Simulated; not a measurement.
# Eu2S2, PBEsol +U: a self-consistent calculation at fixed positions

Program: an electronic-structure code (development build), plane waves with its own PAW datasets. The cell is a known structure type with other elements put in, at an estimated volume. It was generated, and needn't be a real material.

## Input

Lengths are in Å, energies in eV and positions fractional. Keys for the starting density, mixing and convergence are left out.

```yaml
crystal:
  lattice:
    - [5.88601973, 2.94300987, 2.94300987]
    - [2.94300987, 5.88601973, 2.94300987]
    - [2.94300987, 2.94300987, 5.88601973]
  atoms:
    - { symbol: Eu, position: [0.0, 0.0, 0.0], spin: 7.0 }
    - { symbol: Eu, position: [0.5, 0.5, 0.5], spin: 7.0 }
    - { symbol: S, position: [0.25, 0.25, 0.25] }
    - { symbol: S, position: [0.75, 0.75, 0.75] }
kpoints:
  mp_grid: { grid: [5, 5, 5], shift: [0.0, 0.0, 0.0] }
magnetization:
  spin_polarized: true
scf:
  occupations: { method: gaussian, width: 0.083 }
hamiltonian:
  pseudopotentials: { kind: paw }
  xc: pbesol
  hubbard:
    projectors: all-electron-ortho-atomic
    sites: [{ species: Eu, l: f, u_eff: 3.12 }]
basis:
  ecutwfc: 420
```

## Result

- Free energy: -19107.0360 eV per cell, -4776.7590 eV per atom (its zero depends on the PAW datasets)
- Energy extrapolated to zero smearing: -19107.0348 eV per cell
- Valence electrons: 46
- k-points at the start of the run: 19
- Spin: collinear
- Total spin moment of the cell: about 14.0 μB

Electrons near each atom are the smooth valence density's integral over a sphere (radii in Å: Eu 1.40, S 1.32). The spheres may overlap, only waves up to 11 Å⁻¹ are summed, and the values aren't ionic charges. The spin moments are the program's own, from other spheres that don't overlap.

| Atom | Electrons | Spin moment, μB |
|---|---|---|
| Eu 1 | 14.85 | 6.81 |
| Eu 2 | 14.85 | 6.81 |
| S 3 | 5.36 | -0.07 |
| S 4 | 5.36 | -0.07 |

Long-wave Fourier components of the smooth valence density, as its integral over the cell times exp(-iG·r), in electrons:

| h k l | d, Å | Re | Im |
|---|---|---|---|
| 2 2 2 | 3.398 | 15.1 | 0.00 |
| 1 0 1 | 3.398 | 15.1 | 0.00 |
| 0 1 1 | 3.398 | 15.1 | 0.00 |
| 1 1 0 | 3.398 | 15.1 | 0.00 |
| 1 1 2 | 2.943 | 24.4 | 0.00 |
| 1 2 1 | 2.943 | 24.4 | 0.00 |
| 2 1 1 | 2.943 | 24.4 | 0.00 |
| 2 3 3 | 2.081 | 14.7 | 0.00 |
| 3 2 3 | 2.081 | 14.7 | 0.00 |
| 3 3 2 | 2.081 | 14.7 | 0.00 |
| 0 1 -1 | 2.081 | 14.7 | 0.00 |
| 1 0 -1 | 2.081 | 14.7 | 0.00 |
| 1 -1 0 | 2.081 | 14.7 | 0.00 |
| 4 3 3 | 1.775 | 9.13 | 0.00 |

This state isn't known to be the ground state.
